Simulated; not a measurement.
# Ni2S2Tl, PBE: a self-consistent calculation at fixed positions

Program: an electronic-structure code (development build), plane waves with its own PAW datasets. The cell matches entry 1538745 of the Crystallography Open Database, at 1.025 times its volume per atom.

## Input

Lengths are in Å, energies in eV and positions fractional. Keys for the starting density, mixing and convergence are left out.

```yaml
crystal:
  lattice:
    - [0.0, 3.822793, 0.0]
    - [3.822793, 0.0, 0.0]
    - [1.911397, 1.911397, -6.43685]
  atoms:
    - { symbol: Ni, position: [0.75, 0.25, 0.5], spin: 2, spin_axis: [0.62016, 0.74277, 0.25236] }
    - { symbol: Ni, position: [0.25, 0.75, 0.5], spin: 2, spin_axis: [0.43173, -0.059, -0.90007] }
    - { symbol: S, position: [0.36, 0.36, 0.28] }
    - { symbol: S, position: [0.64, 0.64, 0.72] }
    - { symbol: Tl, position: [0.0, 0.0, 0.0] }
kpoints:
  mp_grid: { grid: [5, 5, 3], shift: [0.5, 0.5, 0.5] }
magnetization:
  noncollinear: true
  spin_orbit: false
scf:
  occupations: { method: fermi_dirac }
hamiltonian:
  pseudopotentials: { kind: paw }
  xc: pbe
basis:
  ecutwfc: 420
```

## Result

- Free energy: -24929.0292 eV per cell, -4985.8058 eV per atom (its zero depends on the PAW datasets)
- Energy extrapolated to zero smearing: -24928.9316 eV per cell
- Valence electrons: 61
- k-points at the start of the run: 24
- Spin: spinor wavefunctions
- Total spin moment of the cell: about (1.4, 0.9, -0.9) μB

Electrons near each atom are the smooth valence density's integral over a sphere (radii in Å: Ni 1.38, S 1.32, Tl 1.40). The spheres may overlap, only waves up to 11 Å⁻¹ are summed, and the values aren't ionic charges. The spin moments are the program's own, under a smooth weight round each atom that overlaps its neighbours', so an atom can show some of a neighbour's spin and they needn't add up to the total.

| Atom | Electrons | Spin moment (x, y, z), μB |
|---|---|---|
| Ni 1 | 17.62 | 0.54, 0.35, -0.33 |
| Ni 2 | 17.62 | 0.54, 0.35, -0.33 |
| S 3 | 5.35 | 0.11, 0.07, -0.07 |
| S 4 | 5.35 | 0.11, 0.07, -0.07 |
| Tl 5 | 11.21 | 0.01, 0.01, -0.01 |

Long-wave Fourier components of the smooth valence density, as its integral over the cell times exp(-iG·r), in electrons:

| h k l | d, Å | Re | Im |
|---|---|---|---|
| 0 0 1 | 6.437 | -24.4 | 0.00 |
| 0 1 0 | 3.665 | 3.88 | 0.00 |
| 1 0 0 | 3.665 | 3.88 | 0.00 |
| 0 1 1 | 3.665 | 3.88 | 0.00 |
| 1 0 1 | 3.665 | 3.88 | 0.00 |
| 0 0 2 | 3.218 | 30.0 | 0.00 |
| 0 1 2 | 2.854 | 10.7 | 0.00 |
| 0 1 -1 | 2.854 | 10.7 | 0.00 |
| 1 0 2 | 2.854 | 10.7 | 0.00 |
| 1 0 -1 | 2.854 | 10.7 | 0.00 |
| 1 1 1 | 2.703 | -15.3 | 0.00 |
| 1 -1 0 | 2.703 | -15.3 | 0.00 |
| 1 1 0 | 2.492 | 29.4 | 0.00 |
| 1 -1 1 | 2.492 | 29.4 | 0.00 |

This state isn't known to be the ground state.
